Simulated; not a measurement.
# BiKF6, Hartree-Fock: a self-consistent calculation at fixed positions

Program: an electronic-structure code (development build), plane waves with its own PAW datasets. The cell is a known structure type with other elements put in, at an estimated volume. It was generated, and needn't be a real material.

## Input

Lengths are in Å, energies in eV and positions fractional. Keys for the starting density, mixing and convergence are left out.

```yaml
crystal:
  lattice:
    - [3.770654, 2.176986, 2.571467]
    - [-3.770654, 2.176986, 2.571467]
    - [0.0, -4.353981, 2.571467]
  atoms:
    - { symbol: Bi, position: [0.0, 0.0, 0.0] }
    - { symbol: K, position: [0.5, 0.5, 0.5] }
    - { symbol: F, position: [0.716, 0.789, 0.103] }
    - { symbol: F, position: [0.103, 0.716, 0.789] }
    - { symbol: F, position: [0.789, 0.103, 0.716] }
    - { symbol: F, position: [0.284, 0.211, 0.897] }
    - { symbol: F, position: [0.897, 0.284, 0.211] }
    - { symbol: F, position: [0.211, 0.897, 0.284] }
kpoints:
  mp_grid: { grid: [2, 2, 2], shift: [0, 0, 0] }
magnetization:
  spin_polarized: false
scf:
  occupations: { method: fermi_dirac }
hamiltonian:
  pseudopotentials: { kind: paw }
  xc: hf
basis:
  ecutwfc: 420
```

## Result

The hybrid ran on the mesh above. Its free energy and density were then corrected to a 4×4×4 mesh, by adding the change that a PBE run showed between the two meshes.

- Free energy: -18579.4338 eV per cell, -2322.4292 eV per atom (its zero depends on the PAW datasets)
- Valence electrons: 66
- k-points at the start of the run: 4
- Spin: not polarised

Electrons near each atom are the smooth valence density's integral over a sphere (radii in Å: Bi 1.40, K 1.40, F 0.96). The spheres may overlap, only waves up to 11 Å⁻¹ are summed, and the values aren't ionic charges.

| Atom | Electrons |
|---|---|
| Bi 1 | 14.53 |
| K 2 | 7.78 |
| F 3 | 6.92 |
| F 4 | 6.92 |
| F 5 | 6.92 |
| F 6 | 6.92 |
| F 7 | 6.92 |
| F 8 | 6.92 |

Long-wave Fourier components of the smooth valence density, as the integral over the cell of the density times exp(-iG·r), in electrons:

| h k l | d, Å | Re | Im |
|---|---|---|---|
| 0 0 1 | 4.985 | 14.9 | 0.00 |
| 0 1 0 | 4.985 | 14.9 | 0.00 |
| 1 0 0 | 4.985 | 14.9 | 0.00 |
| 0 1 -1 | 3.771 | 12.1 | 0.00 |
| 1 0 -1 | 3.771 | 12.1 | 0.00 |
| 1 -1 0 | 3.771 | 12.1 | 0.00 |
| 0 1 1 | 3.321 | 16.2 | 0.00 |
| 1 0 1 | 3.321 | 16.2 | 0.00 |
| 1 1 0 | 3.321 | 16.2 | 0.00 |
| 1 -1 1 | 3.007 | 9.48 | 0.00 |
| 1 -1 -1 | 3.007 | 9.48 | 0.00 |
| 1 1 -1 | 3.007 | 9.48 | 0.00 |
| 1 1 1 | 2.571 | -21.4 | 0.00 |
| 0 0 2 | 2.492 | -4.59 | 0.00 |

This state isn't known to be the ground state.
